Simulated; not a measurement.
# SmO6MoBa2, r2SCAN: a self-consistent calculation at fixed positions

Program: an electronic-structure code (development build), plane waves with its own PAW datasets. The cell is strained, with displaced atoms. It was generated, and needn't be a real material.

## Input

Lengths are in Å, energies in eV and positions fractional. Keys for the starting density, mixing and convergence are left out.

```yaml
crystal:
  lattice:
    - [-0.01875, 5.976145, 0.0391]
    - [5.965134, -0.01875, -0.004883]
    - [2.976657, 2.950952, -4.179639]
  atoms:
    - { symbol: Sm, position: [0.509814, 0.483963, 0.023602] }
    - { symbol: O, position: [0.24238, 0.235089, 0.542237] }
    - { symbol: O, position: [0.777203, 0.732551, 0.481999] }
    - { symbol: Mo, position: [0.953627, 0.98619, 0.04442] }
    - { symbol: Ba, position: [0.746209, 0.242461, 0.501012] }
    - { symbol: Ba, position: [0.247313, 0.748142, 0.533388] }
    - { symbol: O, position: [0.239002, 0.202899, 0.016453] }
    - { symbol: O, position: [0.250905, 0.763595, 0.97061] }
    - { symbol: O, position: [0.806915, 0.795912, 0.981423] }
    - { symbol: O, position: [0.759218, 0.242499, 0.986326] }
kpoints:
  mp_grid: { grid: [4, 4, 4], shift: [0.0, 0.0, 0.0] }
magnetization:
  spin_polarized: false
scf:
  occupations: { method: cold, width: 0.1041 }
hamiltonian:
  pseudopotentials: { kind: paw }
  xc: r2scan
basis:
  ecutwfc: 500
```

## Result

- Free energy: -28573.6035 eV per cell, -2857.3603 eV per atom (its zero depends on the PAW datasets)
- Energy extrapolated to zero smearing: -28573.6035 eV per cell
- Valence electrons: 86
- k-points at the start of the run: 36
- Spin: not polarised

Electrons near each atom are the smooth valence density's integral over a sphere (radii in Å: Sm 1.40, O 0.95, Mo 1.40, Ba 1.40). The spheres may overlap, only waves up to 11 Å⁻¹ are summed, and the values aren't ionic charges.

| Atom | Electrons |
|---|---|
| Sm 1 | 14.06 |
| O 2 | 5.71 |
| O 3 | 5.78 |
| Mo 4 | 13.83 |
| Ba 5 | 7.36 |
| Ba 6 | 7.37 |
| O 7 | 5.70 |
| O 8 | 5.67 |
| O 9 | 5.89 |
| O 10 | 5.80 |

Long-wave Fourier components of the smooth valence density, as its integral over the cell times exp(-iG·r), in electrons:

| h k l | d, Å | Re | Im |
|---|---|---|---|
| 1 0 0 | 4.898 | 1.72 | 3.07 |
| 0 1 1 | 4.866 | 1.08 | -1.17 |
| 0 1 0 | 4.859 | 2.47 | -0.37 |
| 1 0 1 | 4.838 | 2.80 | 2.23 |
| 1 -1 0 | 4.235 | 20.0 | -2.88 |
| 1 1 1 | 4.208 | 21.7 | 2.17 |
| 0 0 1 | 4.197 | 20.3 | -0.87 |
| 1 -1 -1 | 2.997 | 13.3 | 4.75 |
| 2 0 1 | 2.988 | 13.8 | -0.60 |
| 1 1 0 | 2.984 | 14.5 | 3.70 |
| 0 2 1 | 2.982 | 14.5 | -0.55 |
| 1 -1 1 | 2.965 | 13.3 | -4.19 |
| 1 1 2 | 2.960 | 13.6 | -0.55 |
| 2 -1 0 | 2.561 | 0.17 | 4.06 |

This state isn't known to be the ground state.
